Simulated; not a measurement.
# Nb3CsO10Sr2, PBE: a self-consistent calculation at fixed positions

Program: an electronic-structure code (development build), plane waves with its own PAW datasets. The cell is strained, with displaced atoms. It was generated, and needn't be a real material.

## Input

Lengths are in Å, energies in eV and positions fractional. Keys for the starting density, mixing and convergence are left out.

```yaml
crystal:
  lattice:
    - [3.9527122, -0.01031396, -0.00132378]
    - [-0.01031396, 3.9418198, 0.00386489]
    - [-0.00522168, 0.01524512, 15.49635635]
  atoms:
    - { symbol: Nb, position: [0.00494039, 0.00072767, 0.28513307] }
    - { symbol: Nb, position: [0.99685003, 0.00010551, 0.71521044] }
    - { symbol: Cs, position: [0.50025003, 0.49942331, 0.50108047] }
    - { symbol: Nb, position: [0.99809582, 0.99673441, 0.00159793] }
    - { symbol: O, position: [0.99737919, 0.00251213, 0.12866134] }
    - { symbol: O, position: [0.00459954, 0.99587445, 0.87270392] }
    - { symbol: O, position: [0.00076841, 0.49363711, 0.99821865] }
    - { symbol: O, position: [0.49984114, 0.9957611, 0.9996345] }
    - { symbol: Sr, position: [0.49988821, 0.49802354, 0.14382836] }
    - { symbol: Sr, position: [0.49574451, 0.49773731, 0.85602469] }
    - { symbol: O, position: [0.99615148, 0.99906723, 0.38952259] }
    - { symbol: O, position: [0.00244305, 0.99736075, 0.61172309] }
    - { symbol: O, position: [0.99614874, 0.50162709, 0.25706325] }
    - { symbol: O, position: [0.50572986, 0.00471194, 0.25859505] }
    - { symbol: O, position: [0.00591113, 0.49813133, 0.74179796] }
    - { symbol: O, position: [0.50085277, 0.00338759, 0.74224077] }
kpoints:
  mp_grid: { grid: [5, 5, 2], shift: [0.0, 0.0, 0.0] }
magnetization:
  spin_polarized: false
scf:
  occupations: { method: methfessel_paxton, width: 0.056 }
  lower_state_search: "off"
hamiltonian:
  pseudopotentials: { kind: paw }
  xc: pbe
basis:
  ecutwfc: 420
```

## Result

- Free energy: -32109.2199 eV per cell, -2006.8262 eV per atom (its zero depends on the PAW datasets)
- Energy extrapolated to zero smearing: -32109.2199 eV per cell
- Valence electrons: 128
- k-points at the start of the run: 26
- Spin: not polarised

Electrons near each atom are the smooth valence density's integral over a sphere (radii in Å: Nb 1.40, Cs 1.40, O 0.95, Sr 1.40). The spheres may overlap, only waves up to 11 Å⁻¹ are summed, and the values aren't ionic charges.

| Atom | Electrons |
|---|---|
| Nb 1 | 12.71 |
| Nb 2 | 12.79 |
| Cs 3 | 6.69 |
| Nb 4 | 12.16 |
| O 5 | 5.71 |
| O 6 | 5.69 |
| O 7 | 5.79 |
| O 8 | 5.79 |
| Sr 9 | 8.03 |
| Sr 10 | 8.03 |
| O 11 | 5.93 |
| O 12 | 5.96 |
| O 13 | 5.76 |
| O 14 | 5.76 |
| O 15 | 5.76 |
| O 16 | 5.76 |

Long-wave Fourier components of the smooth valence density, as its integral over the cell times exp(-iG·r), in electrons:

| h k l | d, Å | Re | Im |
|---|---|---|---|
| 0 0 1 | 15.496 | 20.3 | 0.04 |
| 0 0 2 | 7.748 | -16.0 | -0.15 |
| 0 0 3 | 5.165 | 14.4 | 0.04 |
| 1 0 0 | 3.953 | 29.3 | -0.05 |
| 0 1 0 | 3.942 | 29.3 | -0.23 |
| 0 0 4 | 3.874 | 23.2 | 0.13 |
| 1 0 -1 | 3.831 | 0.58 | -0.04 |
| 1 0 1 | 3.829 | 1.55 | -0.17 |
| 0 1 1 | 3.822 | 0.85 | -0.16 |
| 0 1 -1 | 3.818 | 1.12 | 0.14 |
| 1 0 -2 | 3.522 | -6.50 | 0.17 |
| 1 0 2 | 3.520 | -5.91 | -0.06 |
| 0 1 2 | 3.516 | -6.31 | 0.38 |
| 0 1 -2 | 3.510 | -6.03 | 0.47 |

This state isn't known to be the ground state.
